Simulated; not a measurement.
# Ba2Zn2F8, a composed functional: a self-consistent calculation at fixed positions

Program: an electronic-structure code (development build), plane waves with its own PAW datasets. The cell is a known structure type with other elements put in, at an estimated volume, with no exact symmetry. It was generated, and needn't be a real material.

## Input

Lengths are in Å, energies in eV and positions fractional. Keys for the starting density, mixing and convergence are left out.

```yaml
crystal:
  lattice:
    - [4.20796175, 0.00536335, 0.06274913]
    - [2.09468476, -7.3122169, -0.15466617]
    - [-0.08739675, -0.14949783, -5.95773482]
  atoms:
    - { symbol: Ba, position: [0.840646, 0.314079, 0.548666] }
    - { symbol: Ba, position: [0.167378, 0.73096, 0.058593] }
    - { symbol: Zn, position: [0.38842, 0.198273, 0.022196] }
    - { symbol: Zn, position: [0.570144, 0.817518, 0.479642] }
    - { symbol: F, position: [0.296183, 0.374317, 0.792057] }
    - { symbol: F, position: [0.70222, 0.591447, 0.301048] }
    - { symbol: F, position: [0.350442, 0.323896, 0.266882] }
    - { symbol: F, position: [0.687734, 0.66577, 0.754501] }
    - { symbol: F, position: [0.431162, 0.056289, 0.660393] }
    - { symbol: F, position: [0.506082, 0.925303, 0.200524] }
    - { symbol: F, position: [0.889782, 0.168994, 0.961717] }
    - { symbol: F, position: [0.114171, 0.828878, 0.53045] }
kpoints:
  mp_grid: { grid: [5, 3, 3], shift: [0.0, 0.0, 0.5] }
magnetization:
  spin_polarized: false
scf:
  occupations: { method: fermi_dirac }
  lower_state_search: "off"
hamiltonian:
  pseudopotentials: { kind: paw }
  xc: { exchange: { b88: 0.53, rpw86: 0.47 }, correlation: pbe }
basis:
  ecutwfc: 420
```

## Result

- Free energy: -25164.5445 eV per cell, -2097.0454 eV per atom (its zero depends on the PAW datasets)
- Energy extrapolated to zero smearing: -25164.5445 eV per cell
- Valence electrons: 100
- k-points at the start of the run: 23
- Spin: not polarised

Electrons near each atom are the smooth valence density's integral over a sphere (radii in Å: Ba 1.40, Zn 1.40, F 0.96). The spheres may overlap, only waves up to 11 Å⁻¹ are summed, and the values aren't ionic charges.

| Atom | Electrons |
|---|---|
| Ba 1 | 7.40 |
| Ba 2 | 7.32 |
| Zn 3 | 12.01 |
| Zn 4 | 12.10 |
| F 5 | 6.76 |
| F 6 | 6.75 |
| F 7 | 6.77 |
| F 8 | 6.71 |
| F 9 | 6.69 |
| F 10 | 6.78 |
| F 11 | 6.70 |
| F 12 | 6.71 |

Long-wave Fourier components of the smooth valence density, as its integral over the cell times exp(-iG·r), in electrons:

| h k l | d, Å | Re | Im |
|---|---|---|---|
| 0 1 0 | 7.308 | 5.98 | -0.43 |
| 0 0 1 | 5.950 | -2.79 | -0.75 |
| 0 1 1 | 4.732 | 5.05 | -17.9 |
| 0 1 -1 | 4.504 | -5.04 | -18.0 |
| 1 0 0 | 4.044 | -22.4 | -3.93 |
| 1 1 0 | 4.041 | -19.7 | -5.61 |
| 0 2 0 | 3.654 | -23.6 | 4.52 |
| 1 0 -1 | 3.412 | 2.52 | -16.2 |
| 1 1 -1 | 3.365 | 1.88 | 12.0 |
| 1 1 1 | 3.321 | 0.90 | 15.3 |
| 1 0 1 | 3.281 | 2.64 | -3.59 |
| 1 -1 0 | 3.186 | 5.35 | -4.23 |
| 0 2 1 | 3.186 | 2.17 | -18.8 |
| 1 2 0 | 3.182 | 11.5 | 0.82 |

This state isn't known to be the ground state.
